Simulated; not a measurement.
# MnPd3, a composed functional: a self-consistent calculation at fixed positions

Program: an electronic-structure code (development build), plane waves with its own PAW datasets. The cell is a known structure type with other elements put in, at an estimated volume. It was generated, and needn't be a real material.

## Input

Lengths are in Å, energies in eV and positions fractional. Keys for the starting density, mixing and convergence are left out.

```yaml
crystal:
  lattice:
    - [3.816902, 0.0, 0.0]
    - [0.0, 3.816902, 0.0]
    - [0.0, 0.0, 3.816902]
  atoms:
    - { symbol: Mn, position: [0.0, 0.0, 0.0] }
    - { symbol: Pd, position: [0.0, 0.5, 0.5] }
    - { symbol: Pd, position: [0.5, 0.0, 0.5] }
    - { symbol: Pd, position: [0.5, 0.5, 0.0] }
kpoints:
  mp_grid: { grid: [5, 5, 5], shift: [0.0, 0.0, 0.0] }
magnetization:
  spin_polarized: false
scf:
  occupations: { method: fermi_dirac, width: 0.0178 }
  lower_state_search: "off"
hamiltonian:
  pseudopotentials: { kind: paw }
  xc: { exchange: r2scan, correlation: pbe }
basis:
  ecutwfc: 500
```

## Result

- Free energy: -24857.9529 eV per cell, -6214.4882 eV per atom (its zero depends on the PAW datasets)
- Energy extrapolated to zero smearing: -24857.9471 eV per cell
- Valence electrons: 69
- k-points at the start of the run: 10
- Spin: not polarised

Electrons near each atom are the smooth valence density's integral over a sphere (radii in Å: Mn 1.40, Pd 1.40). The spheres may overlap, only waves up to 11 Å⁻¹ are summed, and the values aren't ionic charges.

| Atom | Electrons |
|---|---|
| Mn 1 | 14.44 |
| Pd 2 | 17.51 |
| Pd 3 | 17.51 |
| Pd 4 | 17.51 |

Long-wave Fourier components of the smooth valence density, as its integral over the cell times exp(-iG·r), in electrons:

| h k l | d, Å | Re | Im |
|---|---|---|---|
| 0 0 1 | 3.817 | -1.87 | 0.00 |
| 0 1 0 | 3.817 | -1.87 | 0.00 |
| 1 0 0 | 3.817 | -1.87 | 0.00 |
| 0 1 1 | 2.699 | -0.97 | 0.00 |
| 0 1 -1 | 2.699 | -0.97 | 0.00 |
| 1 0 1 | 2.699 | -0.97 | 0.00 |
| 1 0 -1 | 2.699 | -0.97 | 0.00 |
| 1 1 0 | 2.699 | -0.97 | 0.00 |
| 1 -1 0 | 2.699 | -0.97 | 0.00 |
| 1 1 1 | 2.204 | 33.6 | 0.00 |
| 1 1 -1 | 2.204 | 33.6 | 0.00 |
| 1 -1 1 | 2.204 | 33.6 | 0.00 |
| 1 -1 -1 | 2.204 | 33.6 | 0.00 |
| 0 0 2 | 1.909 | 27.8 | 0.00 |

This state isn't known to be the ground state.
